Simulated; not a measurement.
# Rb4Se6, LDA: a self-consistent calculation at fixed positions

Program: an electronic-structure code (development build), plane waves with its own PAW datasets. The cell is a slab in vacuum. It was generated, and needn't be a real material.

## Input

Lengths are in Å, energies in eV and positions fractional. Keys for the starting density, mixing and convergence are left out.

```yaml
crystal:
  lattice:
    - [6.769124, 0.0, 0.0]
    - [-2.318636, -6.658192, 0.0]
    - [0.0, 0.0, 21.34087967]
  atoms:
    - { symbol: Rb, position: [0.861291, 0.121593, 0.60566474] }
    - { symbol: Rb, position: [0.102469, 0.895919, 0.41223313] }
    - { symbol: Se, position: [0.181479, 0.819007, 0.58869089] }
    - { symbol: Se, position: [0.767567, 0.184914, 0.41263924] }
    - { symbol: Se, position: [0.365006, 0.045997, 0.65765744] }
    - { symbol: Se, position: [0.621626, 0.951761, 0.47314338] }
    - { symbol: Se, position: [0.895471, 0.596947, 0.654801] }
    - { symbol: Se, position: [0.071118, 0.422679, 0.47743491] }
    - { symbol: Rb, position: [0.465283, 0.581992, 0.34234256] }
    - { symbol: Rb, position: [0.54788, 0.435474, 0.52656529] }
kpoints:
  mp_grid: { grid: [3, 3, 1], shift: [0.0, 0.5, 0.0] }
magnetization:
  spin_polarized: false
scf:
  occupations: { method: fermi_dirac }
hamiltonian:
  pseudopotentials: { kind: paw }
  xc: lda
basis:
  ecutwfc: 420
```

## Result

- Free energy: -44986.0905 eV per cell, -4498.6091 eV per atom (its zero depends on the PAW datasets)
- Energy extrapolated to zero smearing: -44986.0033 eV per cell
- Valence electrons: 132
- k-points at the start of the run: 5
- Spin: not polarised

Electrons near each atom are the smooth valence density's integral over a sphere (radii in Å: Rb 1.40, Se 1.40). The spheres may overlap, only waves up to 11 Å⁻¹ are summed, and the values aren't ionic charges.

| Atom | Electrons |
|---|---|
| Rb 1 | 7.45 |
| Rb 2 | 7.44 |
| Se 3 | 14.99 |
| Se 4 | 15.27 |
| Se 5 | 15.01 |
| Se 6 | 15.32 |
| Se 7 | 14.83 |
| Se 8 | 14.87 |
| Rb 9 | 7.43 |
| Rb 10 | 7.44 |

Long-wave Fourier components of the smooth valence density, as the integral over the cell of the density times exp(-iG·r), in electrons:

| h k l | d, Å | Re | Im |
|---|---|---|---|
| 0 0 1 | 21.341 | -104 | 16.8 |
| 0 0 2 | 10.670 | 41.9 | -15.1 |
| 0 0 3 | 7.114 | 9.58 | -6.11 |
| 0 1 0 | 6.658 | 13.0 | 1.57 |
| 1 0 0 | 6.393 | 8.86 | 4.87 |
| 0 1 1 | 6.356 | -19.8 | 7.13 |
| 0 1 -1 | 6.356 | -1.97 | -4.37 |
| 1 0 1 | 6.124 | 1.47 | 2.45 |
| 1 0 -1 | 6.124 | -18.1 | -14.0 |
| 0 1 2 | 5.649 | 19.7 | -11.5 |
| 0 1 -2 | 5.649 | -10.4 | -2.89 |
| 1 -1 0 | 5.628 | -35.4 | -5.82 |
| 1 0 2 | 5.484 | -10.8 | -1.83 |
| 1 0 -2 | 5.484 | 21.8 | 15.9 |

This state isn't known to be the ground state.
